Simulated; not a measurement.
# Pr3Na3Mg3, PBE: a self-consistent calculation at fixed positions

Program: an electronic-structure code (development build), plane waves with its own PAW datasets. The cell is a known structure type with other elements put in, at an estimated volume. It was generated, and needn't be a real material.

## Input

Lengths are in Å, energies in eV and positions fractional. Keys for the starting density, mixing and convergence are left out.

```yaml
crystal:
  lattice:
    - [3.78943379, 6.56348783, 0.0]
    - [-3.78943379, 6.56348783, 0.0]
    - [0.0, 0.0, 4.59150333]
  atoms:
    - { symbol: Pr, position: [0.4232, 0.5768, 0.0], spin: 2.0 }
    - { symbol: Pr, position: [0.5768, 0.0, 0.0], spin: 2.0 }
    - { symbol: Pr, position: [0.0, 0.4232, 0.0], spin: 2.0 }
    - { symbol: Na, position: [0.0, 0.0, 0.0] }
    - { symbol: Na, position: [0.3333, 0.3334, 0.5] }
    - { symbol: Na, position: [0.6667, 0.6666, 0.5] }
    - { symbol: Mg, position: [0.7567, 0.2433, 0.5] }
    - { symbol: Mg, position: [0.2433, 0.0, 0.5] }
    - { symbol: Mg, position: [0.0, 0.7567, 0.5] }
kpoints:
  mp_grid: { grid: [3, 3, 4], shift: [0.0, 0.0, 0.5] }
magnetization:
  spin_polarized: true
scf:
  occupations: { method: fermi_dirac }
hamiltonian:
  pseudopotentials: { kind: paw }
  xc: pbe
basis:
  ecutwfc: 420
```

## Result

- Free energy: -31031.3012 eV per cell, -3447.9224 eV per atom (its zero depends on the PAW datasets)
- Energy extrapolated to zero smearing: -31030.9617 eV per cell
- Valence electrons: 96
- k-points at the start of the run: 18 (the crystal's symmetry wasn't imposed)
- Spin: collinear
- Total spin moment of the cell: about 9.3 μB

Electrons near each atom are the smooth valence density's integral over a sphere (radii in Å: Pr 1.40, Na 1.40, Mg 1.40). The spheres may overlap, only waves up to 11 Å⁻¹ are summed, and the values aren't ionic charges. The spin moments are the program's own, from other spheres that don't overlap.

| Atom | Electrons | Spin moment, μB |
|---|---|---|
| Pr 1 | 10.47 | 2.48 |
| Pr 2 | 10.47 | 2.48 |
| Pr 3 | 10.47 | 2.48 |
| Na 4 | 8.52 | 0.02 |
| Na 5 | 8.56 | 0.05 |
| Na 6 | 8.56 | 0.05 |
| Mg 7 | 8.97 | 0.03 |
| Mg 8 | 8.97 | 0.03 |
| Mg 9 | 8.97 | 0.03 |

Long-wave Fourier components of the smooth valence density, as its integral over the cell times exp(-iG·r), in electrons:

| h k l | d, Å | Re | Im |
|---|---|---|---|
| 0 1 0 | 6.564 | 1.66 | 0.00 |
| 1 0 0 | 6.564 | 1.67 | 0.00 |
| 1 1 0 | 6.564 | 1.67 | 0.00 |
| 0 0 1 | 4.591 | -6.57 | 0.00 |
| 1 -1 0 | 3.789 | 5.60 | -2.08 |
| 1 2 0 | 3.789 | 5.60 | -2.08 |
| 2 1 0 | 3.789 | 5.60 | 2.08 |
| 0 1 1 | 3.762 | 0.34 | 0.00 |
| 0 1 -1 | 3.762 | 0.34 | 0.00 |
| 1 0 1 | 3.762 | 0.33 | 0.00 |
| 1 0 -1 | 3.762 | 0.33 | 0.00 |
| 1 1 1 | 3.762 | 0.33 | 0.00 |
| 1 1 -1 | 3.762 | 0.33 | 0.00 |
| 0 2 0 | 3.282 | 6.14 | 0.00 |

This state isn't known to be the ground state. An open f shell has many self-consistent states, and a run often ends in a higher one.
